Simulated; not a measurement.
# Ga6Hf4, HSE06: a self-consistent calculation at fixed positions

Program: an electronic-structure code (development build), plane waves with its own PAW datasets. The cell is strained, with displaced atoms. It was generated, and needn't be a real material.

## Input

Lengths are in Å, energies in eV and positions fractional. Keys for the starting density, mixing and convergence are left out.

```yaml
crystal:
  lattice:
    - [-4.627163, -0.009367, 2.672644]
    - [4.640396, -0.049538, 2.69538]
    - [-0.022501, 6.740401, 2.61065]
  atoms:
    - { symbol: Ga, position: [0.622625, 0.609682, 0.011205] }
    - { symbol: Ga, position: [0.377548, 0.892713, 0.501779] }
    - { symbol: Hf, position: [0.793516, 0.159964, 0.107799] }
    - { symbol: Hf, position: [0.232619, 0.872354, 0.904441] }
    - { symbol: Hf, position: [0.867113, 0.012482, 0.60432] }
    - { symbol: Hf, position: [0.644662, 0.481337, 0.346239] }
    - { symbol: Ga, position: [0.18653, 0.571547, 0.236005] }
    - { symbol: Ga, position: [0.796142, 0.455147, 0.741851] }
    - { symbol: Ga, position: [0.335135, 0.435426, 0.748019] }
    - { symbol: Ga, position: [0.126413, 0.034827, 0.234484] }
kpoints:
  mp_grid: { grid: [2, 2, 2], shift: [0, 0, 0] }
magnetization:
  spin_polarized: false
scf:
  occupations: { method: fermi_dirac }
hamiltonian:
  pseudopotentials: { kind: paw }
  xc: hse06
basis:
  ecutwfc: 420
```

## Result

The hybrid ran on the mesh above. Its free energy and density were then corrected to a 4×4×3 mesh, by adding the change that a PBE run showed between the two meshes.

- Free energy: -85590.1456 eV per cell, -8559.0146 eV per atom (its zero depends on the PAW datasets)
- Valence electrons: 182
- k-points at the start of the run: 8
- Spin: not polarised

Electrons near each atom are the smooth valence density's integral over a sphere (radii in Å: Ga 1.40, Hf 1.40). The spheres may overlap, only waves up to 11 Å⁻¹ are summed, and the values aren't ionic charges.

| Atom | Electrons |
|---|---|
| Ga 1 | 12.57 |
| Ga 2 | 12.32 |
| Hf 3 | 24.15 |
| Hf 4 | 24.09 |
| Hf 5 | 23.96 |
| Hf 6 | 24.20 |
| Ga 7 | 12.59 |
| Ga 8 | 12.43 |
| Ga 9 | 12.37 |
| Ga 10 | 12.56 |

Long-wave Fourier components of the smooth valence density, as its integral over the cell times exp(-iG·r), in electrons:

| h k l | d, Å | Re | Im |
|---|---|---|---|
| 0 0 1 | 6.769 | 7.21 | -7.16 |
| 1 -1 0 | 4.634 | 0.07 | -5.36 |
| 0 1 0 | 4.433 | 6.83 | 1.86 |
| 1 0 0 | 4.404 | 3.10 | 15.2 |
| 0 1 1 | 4.370 | -10.5 | 12.8 |
| 1 0 1 | 4.365 | 14.4 | -7.04 |
| 1 -1 1 | 3.839 | -17.8 | -2.25 |
| 1 -1 -1 | 3.808 | -13.8 | -4.44 |
| 0 0 2 | 3.384 | -10.2 | -7.82 |
| 0 1 -1 | 3.278 | 9.21 | -7.58 |
| 1 0 -1 | 3.257 | -5.95 | -11.5 |
| 1 0 2 | 3.210 | 19.5 | -16.3 |
| 0 1 2 | 3.203 | 9.39 | -12.3 |
| 1 -1 2 | 2.744 | 38.6 | 4.15 |

This state isn't known to be the ground state.
